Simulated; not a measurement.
# Ni2F4, HSE06: a self-consistent calculation at fixed positions

Program: an electronic-structure code (development build), plane waves with its own PAW datasets. The cell is a known structure type with other elements put in, then strained and with its atoms displaced. It was generated, and needn't be a real material.

## Input

Lengths are in Å, energies in eV and positions fractional. Keys for the starting density, mixing and convergence are left out.

```yaml
crystal:
  lattice:
    - [4.41913, -0.039201, 0.007464]
    - [-0.038774, 4.4733, -0.007406]
    - [-0.365902, -0.002086, 3.340104]
  atoms:
    - { symbol: Ni, position: [0.998353, 0.007731, 0.009285], spin: 2.0 }
    - { symbol: Ni, position: [0.493171, 0.50373, 0.515837], spin: -2.0 }
    - { symbol: F, position: [0.291569, 0.302339, 0.035797], spin: 0.0 }
    - { symbol: F, position: [0.201848, 0.797897, 0.449317], spin: 0.0 }
    - { symbol: F, position: [0.695217, 0.700283, 0.954653], spin: 0.0 }
    - { symbol: F, position: [0.804315, 0.200955, 0.546081], spin: 0.0 }
kpoints:
  mp_grid: { grid: [4, 4, 5], shift: [0, 0, 0] }
magnetization:
  spin_polarized: true
scf:
  occupations: { method: fermi_dirac }
hamiltonian:
  pseudopotentials: { kind: paw }
  xc: hse06
basis:
  ecutwfc: 420
```

## Result

- Free energy: -14910.3665 eV per cell, -2485.0611 eV per atom (its zero depends on the PAW datasets)
- Energy extrapolated to zero smearing: -14910.3665 eV per cell
- Valence electrons: 64
- k-points at the start of the run: 42
- Spin: collinear
- Total spin moment of the cell: about 0.0 μB

Electrons near each atom are the smooth valence density's integral over a sphere (radii in Å: Ni 1.38, F 0.96). The spheres may overlap, only waves up to 11 Å⁻¹ are summed, and the values aren't ionic charges. The spin moments are the program's own, from other spheres that don't overlap.

| Atom | Electrons | Spin moment, μB |
|---|---|---|
| Ni 1 | 17.92 | 1.69 |
| Ni 2 | 17.81 | -1.71 |
| F 3 | 6.82 | -0.02 |
| F 4 | 6.82 | 0.01 |
| F 5 | 6.82 | -0.02 |
| F 6 | 6.80 | 0.03 |

Long-wave Fourier components of the smooth valence density, as its integral over the cell times exp(-iG·r), in electrons:

| h k l | d, Å | Re | Im |
|---|---|---|---|
| 0 1 0 | 4.473 | -0.20 | -0.33 |
| 1 0 0 | 4.393 | 0.25 | -0.73 |
| 0 0 1 | 3.341 | 0.20 | 0.75 |
| 1 -1 0 | 3.162 | 29.4 | 2.49 |
| 1 1 0 | 3.107 | 29.2 | -0.74 |
| 1 0 -1 | 2.808 | 25.2 | 2.75 |
| 0 1 -1 | 2.681 | 18.8 | 1.18 |
| 0 1 1 | 2.672 | 19.6 | -3.04 |
| 1 0 1 | 2.532 | 13.5 | -1.64 |
| 1 -1 -1 | 2.388 | 18.3 | -0.74 |
| 1 1 -1 | 2.369 | -17.8 | -0.93 |
| 0 2 0 | 2.236 | 8.26 | -1.59 |
| 1 -1 1 | 2.215 | 13.9 | 1.04 |
| 2 0 0 | 2.197 | 8.28 | 0.87 |

This state isn't known to be the ground state.
